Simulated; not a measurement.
# LaAl2Si2, a composed functional: a self-consistent calculation at fixed positions

Program: an electronic-structure code (development build), plane waves with its own PAW datasets. The cell is a known structure type with other elements put in, then strained and with its atoms displaced. It was generated, and needn't be a real material.

## Input

Lengths are in Å, energies in eV and positions fractional. Keys for the starting density, mixing and convergence are left out.

```yaml
crystal:
  lattice:
    - [2.103023, 3.719206, -0.019748]
    - [-2.137919, 3.739353, -0.010632]
    - [-0.014457, -0.027815, 6.781681]
  atoms:
    - { symbol: La, position: [0.984646, 0.969049, 0.96409] }
    - { symbol: Al, position: [0.285801, 0.351453, 0.668455] }
    - { symbol: Al, position: [0.603701, 0.614849, 0.363854] }
    - { symbol: Si, position: [0.32753, 0.341355, 0.255363] }
    - { symbol: Si, position: [0.74821, 0.6331, 0.744532] }
kpoints:
  mp_grid: { grid: [5, 5, 3], shift: [0.0, 0.0, 0.5] }
magnetization:
  spin_polarized: false
scf:
  occupations: { method: fermi_dirac }
  lower_state_search: "off"
hamiltonian:
  pseudopotentials: { kind: paw }
  xc:
    exchange: { pbe: { weight: 1.0, kappa: 1.12, mu: 0.2663 } }
    correlation: pbe
basis:
  ecutwfc: 420
```

## Result

- Free energy: -8687.2615 eV per cell, -1737.4523 eV per atom (its zero depends on the PAW datasets)
- Energy extrapolated to zero smearing: -8687.2319 eV per cell
- Valence electrons: 25
- k-points at the start of the run: 38
- Spin: not polarised

Electrons near each atom are the smooth valence density's integral over a sphere (radii in Å: La 1.40, Al 1.40, Si 1.40). The spheres may overlap, only waves up to 11 Å⁻¹ are summed, and the values aren't ionic charges.

| Atom | Electrons |
|---|---|
| La 1 | 8.38 |
| Al 2 | 2.36 |
| Al 3 | 2.13 |
| Si 4 | 3.44 |
| Si 5 | 3.77 |

Long-wave Fourier components of the smooth valence density, as its integral over the cell times exp(-iG·r), in electrons:

| h k l | d, Å | Re | Im |
|---|---|---|---|
| 0 0 1 | 6.782 | 5.84 | 2.24 |
| 1 1 0 | 3.729 | 2.57 | 1.82 |
| 0 1 0 | 3.702 | 1.78 | 0.75 |
| 1 0 0 | 3.672 | 3.64 | 0.41 |
| 0 0 2 | 3.391 | 0.74 | 2.27 |
| 1 1 -1 | 3.279 | 3.53 | 1.40 |
| 1 1 1 | 3.256 | 5.33 | 1.47 |
| 0 1 -1 | 3.249 | 6.52 | 0.01 |
| 0 1 1 | 3.249 | 3.33 | 1.67 |
| 1 0 -1 | 3.239 | 6.64 | -1.56 |
| 1 0 1 | 3.218 | 2.92 | 2.45 |
| 1 1 -2 | 2.519 | 3.44 | -0.79 |
| 1 0 -2 | 2.501 | 2.95 | -0.80 |
| 0 1 -2 | 2.501 | 3.58 | -0.62 |

This state isn't known to be the ground state.
